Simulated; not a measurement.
# KF6RhRb2, PBE: a self-consistent calculation at fixed positions

Program: an electronic-structure code (development build), plane waves with its own PAW datasets. The cell is strained, with displaced atoms. It was generated, and needn't be a real material.

## Input

Lengths are in Å, energies in eV and positions fractional. Keys for the starting density, mixing and convergence are left out.

```yaml
crystal:
  lattice:
    - [0.037349, 4.480121, 4.498648]
    - [4.479195, -0.003207, 4.539205]
    - [4.487486, 4.528969, -0.011499]
  atoms:
    - { symbol: K, position: [0.548046, 0.482934, 0.493828] }
    - { symbol: F, position: [0.799004, 0.264857, 0.168885] }
    - { symbol: F, position: [0.232388, 0.782988, 0.235481] }
    - { symbol: F, position: [0.217747, 0.769884, 0.785581] }
    - { symbol: F, position: [0.785575, 0.217044, 0.746527] }
    - { symbol: F, position: [0.219262, 0.235778, 0.787623] }
    - { symbol: F, position: [0.778263, 0.773069, 0.260707] }
    - { symbol: Rh, position: [0.016838, 0.046401, 0.981824] }
    - { symbol: Rb, position: [0.217122, 0.258188, 0.248089] }
    - { symbol: Rb, position: [0.71557, 0.790494, 0.755807] }
kpoints:
  mp_grid: { grid: [4, 4, 4], shift: [0.0, 0.5, 0.5] }
magnetization:
  spin_polarized: false
scf:
  occupations: { method: fermi_dirac }
  lower_state_search: "off"
hamiltonian:
  pseudopotentials: { kind: paw }
  xc: pbe
basis:
  ecutwfc: 420
```

## Result

- Free energy: -19330.6309 eV per cell, -1933.0631 eV per atom (its zero depends on the PAW datasets)
- Energy extrapolated to zero smearing: -19330.6289 eV per cell
- Valence electrons: 86
- k-points at the start of the run: 32
- Spin: not polarised

Electrons near each atom are the smooth valence density's integral over a sphere (radii in Å: K 1.40, F 0.96, Rh 1.40, Rb 1.40). The spheres may overlap, only waves up to 11 Å⁻¹ are summed, and the values aren't ionic charges.

| Atom | Electrons |
|---|---|
| K 1 | 8.00 |
| F 2 | 6.79 |
| F 3 | 6.65 |
| F 4 | 6.66 |
| F 5 | 6.68 |
| F 6 | 6.81 |
| F 7 | 6.66 |
| Rh 8 | 16.78 |
| Rb 9 | 7.45 |
| Rb 10 | 7.44 |

Long-wave Fourier components of the smooth valence density, as its integral over the cell times exp(-iG·r), in electrons:

| h k l | d, Å | Re | Im |
|---|---|---|---|
| 0 0 1 | 5.220 | 13.4 | 1.81 |
| 0 1 0 | 5.207 | 12.2 | -4.85 |
| 1 1 1 | 5.203 | 9.30 | -3.24 |
| 1 0 0 | 5.145 | 15.0 | 0.34 |
| 1 1 0 | 4.524 | 19.6 | -9.63 |
| 1 0 1 | 4.506 | 20.6 | -4.74 |
| 0 1 1 | 4.464 | 21.1 | -1.36 |
| 0 1 -1 | 3.211 | 12.7 | -8.70 |
| 1 2 1 | 3.188 | 12.7 | -3.58 |
| 1 1 2 | 3.188 | 14.5 | -7.65 |
| 2 1 1 | 3.174 | 13.3 | -2.70 |
| 1 0 -1 | 3.167 | 15.7 | -3.42 |
| 1 -1 0 | 3.155 | 13.7 | 3.43 |
| 1 2 0 | 2.735 | -2.49 | -5.04 |

This state isn't known to be the ground state.
